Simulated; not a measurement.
# Pr2S6Yb2, PBE: a self-consistent calculation at fixed positions

Program: an electronic-structure code (development build), plane waves with its own PAW datasets. The cell is a known structure type with other elements put in, then strained and with its atoms displaced. It was generated, and needn't be a real material.

## Input

Lengths are in Å, energies in eV and positions fractional. Keys for the starting density, mixing and convergence are left out.

```yaml
crystal:
  lattice:
    - [3.891485, 0.034312, 0.042848]
    - [1.889971, -6.130198, -0.021457]
    - [-0.105307, -0.064837, -9.329227]
  atoms:
    - { symbol: Pr, position: [0.737897, 0.507169, 0.752921] }
    - { symbol: Pr, position: [0.255722, 0.499675, 0.253059] }
    - { symbol: S, position: [0.369501, 0.281341, 0.941786] }
    - { symbol: S, position: [0.638133, 0.71387, 0.438382] }
    - { symbol: S, position: [0.656862, 0.71059, 0.057977] }
    - { symbol: S, position: [0.356906, 0.283971, 0.563348] }
    - { symbol: Yb, position: [0.994963, 0.006548, 0.999486] }
    - { symbol: Yb, position: [0.996629, 0.992827, 0.496674] }
    - { symbol: S, position: [0.10082, 0.825552, 0.750254] }
    - { symbol: S, position: [0.904131, 0.174535, 0.256485] }
kpoints:
  mp_grid: { grid: [5, 3, 2], shift: [0.0, 0.0, 0.5] }
magnetization:
  spin_polarized: false
scf:
  occupations: { method: cold, width: 0.051 }
  lower_state_search: "off"
hamiltonian:
  pseudopotentials: { kind: paw }
  xc: pbe
basis:
  ecutwfc: 420
```

## Result

- Free energy: -46888.9081 eV per cell, -4688.8908 eV per atom (its zero depends on the PAW datasets)
- Energy extrapolated to zero smearing: -46888.8961 eV per cell
- Valence electrons: 110
- k-points at the start of the run: 15
- Spin: not polarised

Electrons near each atom are the smooth valence density's integral over a sphere (radii in Å: Pr 1.40, S 1.32, Yb 1.40). The spheres may overlap, only waves up to 11 Å⁻¹ are summed, and the values aren't ionic charges.

| Atom | Electrons |
|---|---|
| Pr 1 | 10.34 |
| Pr 2 | 10.34 |
| S 3 | 5.39 |
| S 4 | 5.39 |
| S 5 | 5.36 |
| S 6 | 5.34 |
| Yb 7 | 22.18 |
| Yb 8 | 22.21 |
| S 9 | 5.48 |
| S 10 | 5.48 |

Long-wave Fourier components of the smooth valence density, as its integral over the cell times exp(-iG·r), in electrons:

| h k l | d, Å | Re | Im |
|---|---|---|---|
| 0 0 1 | 9.327 | -0.12 | -0.33 |
| 0 1 0 | 6.146 | 22.6 | 0.44 |
| 0 1 1 | 5.165 | -2.13 | -1.89 |
| 0 1 -1 | 5.100 | 1.90 | -1.37 |
| 0 0 2 | 4.663 | 26.4 | 1.94 |
| 0 1 2 | 3.740 | 45.4 | 0.35 |
| 1 0 0 | 3.728 | 32.6 | 1.17 |
| 0 1 -2 | 3.691 | 45.3 | -0.81 |
| 1 1 0 | 3.690 | 34.3 | 1.11 |
| 1 0 -1 | 3.492 | 5.52 | 1.54 |
| 1 1 -1 | 3.451 | -6.54 | -0.96 |
| 1 0 1 | 3.432 | -5.53 | -0.06 |
| 1 1 1 | 3.412 | 6.05 | -1.43 |
| 0 0 3 | 3.109 | 0.84 | -0.88 |

This state isn't known to be the ground state.
